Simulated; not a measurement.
# In2Te4Ag2, a composed functional: a self-consistent calculation at fixed positions

Program: an electronic-structure code (development build), plane waves with its own PAW datasets. The cell is strained, with displaced atoms. It was generated, and needn't be a real material.

## Input

Lengths are in Å, energies in eV and positions fractional. Keys for the starting density, mixing and convergence are left out.

```yaml
crystal:
  lattice:
    - [-1.3e-05, 6.359372, -0.000293]
    - [6.359796, -1.3e-05, 0.000137]
    - [3.179757, 3.179966, -6.211643]
  atoms:
    - { symbol: In, position: [0.539452, 0.542181, 0.948396] }
    - { symbol: In, position: [0.307772, 0.772555, 0.439905] }
    - { symbol: Te, position: [0.382147, 0.418514, 0.723646] }
    - { symbol: Te, position: [0.600212, 0.092237, 0.272266] }
    - { symbol: Te, position: [0.882798, 0.899256, 0.721441] }
    - { symbol: Te, position: [0.127283, 0.587805, 0.225373] }
    - { symbol: Ag, position: [0.006202, 0.0067, 0.984627] }
    - { symbol: Ag, position: [0.751419, 0.228259, 0.503754] }
kpoints:
  mp_grid: { grid: [3, 3, 3], shift: [0.0, 0.0, 0.5] }
magnetization:
  spin_polarized: false
scf:
  occupations: { method: cold, width: 0.0326 }
  lower_state_search: "off"
hamiltonian:
  pseudopotentials: { kind: paw }
  xc: { exchange: r2scan, correlation: pbe }
basis:
  ecutwfc: 500
```

## Result

- Free energy: -54407.9771 eV per cell, -6800.9971 eV per atom (its zero depends on the PAW datasets)
- Energy extrapolated to zero smearing: -54407.9771 eV per cell
- Valence electrons: 128
- k-points at the start of the run: 14
- Spin: not polarised

Electrons near each atom are the smooth valence density's integral over a sphere (radii in Å: In 1.40, Te 1.40, Ag 1.40). The spheres may overlap, only waves up to 11 Å⁻¹ are summed, and the values aren't ionic charges.

| Atom | Electrons |
|---|---|
| In 1 | 11.52 |
| In 2 | 11.74 |
| Te 3 | 14.27 |
| Te 4 | 14.43 |
| Te 5 | 14.32 |
| Te 6 | 14.19 |
| Ag 7 | 18.01 |
| Ag 8 | 18.21 |

Long-wave Fourier components of the smooth valence density, as its integral over the cell times exp(-iG·r), in electrons:

| h k l | d, Å | Re | Im |
|---|---|---|---|
| 0 0 1 | 6.212 | -4.41 | 1.39 |
| 0 1 0 | 5.661 | 9.11 | -2.76 |
| 1 0 1 | 5.661 | 6.50 | -7.05 |
| 0 1 1 | 5.661 | 1.60 | 7.52 |
| 1 0 0 | 5.661 | 1.20 | 6.88 |
| 1 -1 0 | 4.497 | 0.43 | 12.3 |
| 1 1 1 | 4.497 | -0.97 | 7.39 |
| 1 -1 1 | 3.643 | 40.9 | 45.5 |
| 1 1 2 | 3.643 | 53.7 | -36.0 |
| 1 1 0 | 3.643 | 42.9 | 34.2 |
| 1 -1 -1 | 3.642 | 40.4 | -53.3 |
| 1 0 2 | 3.470 | 7.43 | 1.55 |
| 0 1 -1 | 3.470 | -0.87 | 11.2 |
| 0 1 2 | 3.470 | 6.95 | -3.48 |

This state isn't known to be the ground state.
